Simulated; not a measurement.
# Ba4Zn2P4, a composed functional +U: a self-consistent calculation at fixed positions

Program: an electronic-structure code (development build), plane waves with its own PAW datasets. The cell is strained, with displaced atoms. It was generated, and needn't be a real material.

## Input

Lengths are in Å, energies in eV and positions fractional. Keys for the starting density, mixing and convergence are left out.

```yaml
crystal:
  lattice:
    - [-0.00037, 0.00334, 6.380903]
    - [6.761491, 0.002453, -0.000391]
    - [3.38331, 6.551113, -3.187218]
  atoms:
    - { symbol: Ba, position: [0.374364, 0.825835, 0.692152] }
    - { symbol: Ba, position: [0.662604, 0.224909, 0.265204] }
    - { symbol: Ba, position: [0.103824, 0.554265, 0.276767] }
    - { symbol: Ba, position: [0.868913, 0.443559, 0.739632] }
    - { symbol: Zn, position: [0.298011, 0.994311, 0.024247] }
    - { symbol: Zn, position: [0.740651, 0.017184, 0.976508] }
    - { symbol: P, position: [0.068525, 0.104857, 0.184546] }
    - { symbol: P, position: [0.905752, 0.926134, 0.782006] }
    - { symbol: P, position: [0.417457, 0.31762, 0.800872] }
    - { symbol: P, position: [0.667471, 0.672483, 0.22423] }
kpoints:
  mp_grid: { grid: [3, 3, 3], shift: [0.0, 0.5, 0.0] }
magnetization:
  spin_polarized: false
scf:
  occupations: { method: fermi_dirac, width: 0.0112 }
  lower_state_search: "off"
hamiltonian:
  pseudopotentials: { kind: paw }
  xc:
    exchange: { pbe: { weight: 1.0, kappa: 1.261, mu: 0.2351 } }
    correlation: pbe
  hubbard:
    projectors: all-electron-ortho-atomic
    sites: [{ species: Zn, l: d, u_eff: 9.18 }]
basis:
  ecutwfc: 420
```

## Result

- Free energy: -33603.4034 eV per cell, -3360.3403 eV per atom (its zero depends on the PAW datasets)
- Energy extrapolated to zero smearing: -33603.4034 eV per cell
- Valence electrons: 84
- k-points at the start of the run: 14
- Spin: not polarised

Electrons near each atom are the smooth valence density's integral over a sphere (radii in Å: Ba 1.40, Zn 1.40, P 1.39). The spheres may overlap, only waves up to 11 Å⁻¹ are summed, and the values aren't ionic charges.

| Atom | Electrons |
|---|---|
| Ba 1 | 7.37 |
| Ba 2 | 7.44 |
| Ba 3 | 7.46 |
| Ba 4 | 7.42 |
| Zn 5 | 11.18 |
| Zn 6 | 11.54 |
| P 7 | 4.55 |
| P 8 | 4.44 |
| P 9 | 4.54 |
| P 10 | 4.57 |

Eigenvalues of the Hubbard occupation matrices (for one spin):

- Zn 5 3d: 1.00 1.00 1.00 1.00 1.00
- Zn 6 3d: 1.00 1.00 1.00 1.00 1.00

Long-wave Fourier components of the smooth valence density, as its integral over the cell times exp(-iG·r), in electrons:

| h k l | d, Å | Re | Im |
|---|---|---|---|
| 0 0 1 | 6.552 | 21.1 | -0.34 |
| 0 1 1 | 6.010 | 17.7 | -1.05 |
| 0 1 0 | 6.007 | 15.5 | -2.40 |
| 1 0 0 | 5.739 | -0.45 | 4.53 |
| 1 0 -1 | 5.734 | -1.96 | 4.53 |
| 1 -1 -1 | 4.641 | 2.47 | -0.61 |
| 1 1 0 | 4.640 | -0.17 | -1.51 |
| 1 1 1 | 3.789 | 1.73 | 1.53 |
| 1 -1 0 | 3.788 | -12.2 | -1.32 |
| 1 -1 -2 | 3.787 | 6.70 | 1.11 |
| 1 1 -1 | 3.784 | -5.38 | 0.94 |
| 0 1 2 | 3.670 | 26.0 | -2.49 |
| 0 1 -1 | 3.668 | 22.2 | -4.45 |
| 1 0 1 | 3.606 | -3.12 | -0.51 |

This state isn't known to be the ground state.
